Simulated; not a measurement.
# Cd4Cu8, LDA: a self-consistent calculation at fixed positions

Program: an electronic-structure code (development build), plane waves with its own PAW datasets. The cell is a known structure type with other elements put in, at an estimated volume. It was generated, and needn't be a real material.

## Input

Lengths are in Å, energies in eV and positions fractional. Keys for the starting density, mixing and convergence are left out.

```yaml
crystal:
  lattice:
    - [5.3693421, 0.0, 0.0]
    - [0.0, 5.3693421, 0.0]
    - [0.0, 0.0, 5.3693421]
  atoms:
    - { symbol: Cd, position: [0.0, 0.0, 0.0] }
    - { symbol: Cd, position: [0.5, 0.0, 0.5] }
    - { symbol: Cd, position: [0.5, 0.5, 0.0] }
    - { symbol: Cd, position: [0.0, 0.5, 0.5] }
    - { symbol: Cu, position: [0.38, 0.38, 0.38] }
    - { symbol: Cu, position: [0.12, 0.62, 0.88] }
    - { symbol: Cu, position: [0.88, 0.12, 0.62] }
    - { symbol: Cu, position: [0.62, 0.88, 0.12] }
    - { symbol: Cu, position: [0.62, 0.62, 0.62] }
    - { symbol: Cu, position: [0.88, 0.38, 0.12] }
    - { symbol: Cu, position: [0.12, 0.88, 0.38] }
    - { symbol: Cu, position: [0.38, 0.12, 0.88] }
kpoints:
  mp_grid: { grid: [4, 4, 4], shift: [0.5, 0.5, 0.5] }
magnetization:
  spin_polarized: false
scf:
  occupations: { method: fermi_dirac, width: 0.0218 }
  lower_state_search: "off"
hamiltonian:
  pseudopotentials: { kind: paw }
  xc: lda
basis:
  ecutwfc: 420
```

## Result

- Free energy: -84902.6163 eV per cell, -7075.2180 eV per atom (its zero depends on the PAW datasets)
- Energy extrapolated to zero smearing: -84902.6119 eV per cell
- Valence electrons: 232
- k-points at the start of the run: 4
- Spin: not polarised

Electrons near each atom are the smooth valence density's integral over a sphere (radii in Å: Cd 1.40, Cu 1.40). The spheres may overlap, only waves up to 11 Å⁻¹ are summed, and the values aren't ionic charges.

| Atom | Electrons |
|---|---|
| Cd 1 | 19.65 |
| Cd 2 | 19.65 |
| Cd 3 | 19.65 |
| Cd 4 | 19.65 |
| Cu 5 | 19.28 |
| Cu 6 | 19.28 |
| Cu 7 | 19.28 |
| Cu 8 | 19.28 |
| Cu 9 | 19.28 |
| Cu 10 | 19.28 |
| Cu 11 | 19.28 |
| Cu 12 | 19.28 |

Long-wave Fourier components of the smooth valence density, as its integral over the cell times exp(-iG·r), in electrons:

| h k l | d, Å | Re | Im |
|---|---|---|---|
| 1 1 1 | 3.100 | 9.03 | 0.00 |
| 1 1 -1 | 3.100 | 9.03 | 0.00 |
| 1 -1 1 | 3.100 | 9.03 | 0.00 |
| 1 -1 -1 | 3.100 | 9.03 | 0.00 |
| 0 0 2 | 2.685 | 56.4 | 0.00 |
| 0 2 0 | 2.685 | 56.4 | 0.00 |
| 2 0 0 | 2.685 | 56.4 | 0.00 |
| 0 2 1 | 2.401 | 70.6 | 0.00 |
| 0 2 -1 | 2.401 | -70.6 | 0.00 |
| 1 0 2 | 2.401 | 70.6 | 0.00 |
| 1 0 -2 | 2.401 | -70.6 | 0.00 |
| 2 1 0 | 2.401 | 70.6 | 0.00 |
| 2 -1 0 | 2.401 | -70.6 | 0.00 |
| 1 1 2 | 2.192 | -48.4 | 0.00 |

This state isn't known to be the ground state.
